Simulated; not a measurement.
# Ti2O2Ga2, PBE: a self-consistent calculation at fixed positions

Program: an electronic-structure code (development build), plane waves with its own PAW datasets. The cell is a known structure type with other elements put in, at an estimated volume. It was generated, and needn't be a real material.

## Input

Lengths are in Å, energies in eV and positions fractional. Keys for the starting density, mixing and convergence are left out.

```yaml
crystal:
  lattice:
    - [3.416474, 0.0, 0.0]
    - [0.0, 3.145827, 0.0]
    - [0.0, 0.0, 7.69451]
  atoms:
    - { symbol: Ti, position: [0.25, 0.75, 0.1108] }
    - { symbol: Ti, position: [0.75, 0.25, 0.8892] }
    - { symbol: O, position: [0.25, 0.25, 0.945] }
    - { symbol: O, position: [0.75, 0.75, 0.055] }
    - { symbol: Ga, position: [0.25, 0.25, 0.328] }
    - { symbol: Ga, position: [0.75, 0.75, 0.672] }
kpoints:
  mp_grid: { grid: [5, 6, 3], shift: [0.5, 0.5, 0.5] }
magnetization:
  spin_polarized: false
scf:
  occupations: { method: fermi_dirac }
  lower_state_search: "off"
hamiltonian:
  pseudopotentials: { kind: paw }
  xc: pbe
total_charge: -2
basis:
  ecutwfc: 420
```

## Result

- Free energy: -13674.5453 eV per cell, -2279.0909 eV per atom (its zero depends on the PAW datasets)
- Energy extrapolated to zero smearing: -13674.4718 eV per cell
- Valence electrons: 64
- k-points at the start of the run: 18
- Spin: not polarised

Electrons near each atom are the smooth valence density's integral over a sphere (radii in Å: Ti 1.40, O 0.95, Ga 1.40). The spheres may overlap, only waves up to 11 Å⁻¹ are summed, and the values aren't ionic charges.

| Atom | Electrons |
|---|---|
| Ti 1 | 13.09 |
| Ti 2 | 13.09 |
| O 3 | 6.10 |
| O 4 | 6.10 |
| Ga 5 | 12.44 |
| Ga 6 | 12.44 |

Long-wave Fourier components of the smooth valence density, as its integral over the cell times exp(-iG·r), in electrons:

| h k l | d, Å | Re | Im |
|---|---|---|---|
| 0 0 1 | 7.694 | 16.1 | 0.00 |
| 0 0 2 | 3.847 | -0.90 | 0.00 |
| 1 0 1 | 3.123 | -23.2 | 0.00 |
| 1 0 -1 | 3.123 | 23.2 | 0.00 |
| 0 1 1 | 2.912 | -3.52 | 0.00 |
| 0 1 -1 | 2.912 | 3.52 | 0.00 |
| 0 0 3 | 2.565 | 14.2 | 0.00 |
| 1 0 2 | 2.555 | 5.96 | 0.00 |
| 1 0 -2 | 2.555 | -5.96 | 0.00 |
| 0 1 2 | 2.435 | 30.1 | 0.00 |
| 0 1 -2 | 2.435 | -30.1 | 0.00 |
| 1 1 0 | 2.314 | -11.0 | 0.00 |
| 1 -1 0 | 2.314 | 11.0 | 0.00 |
| 1 1 1 | 2.216 | 8.87 | 0.00 |

This state isn't known to be the ground state.
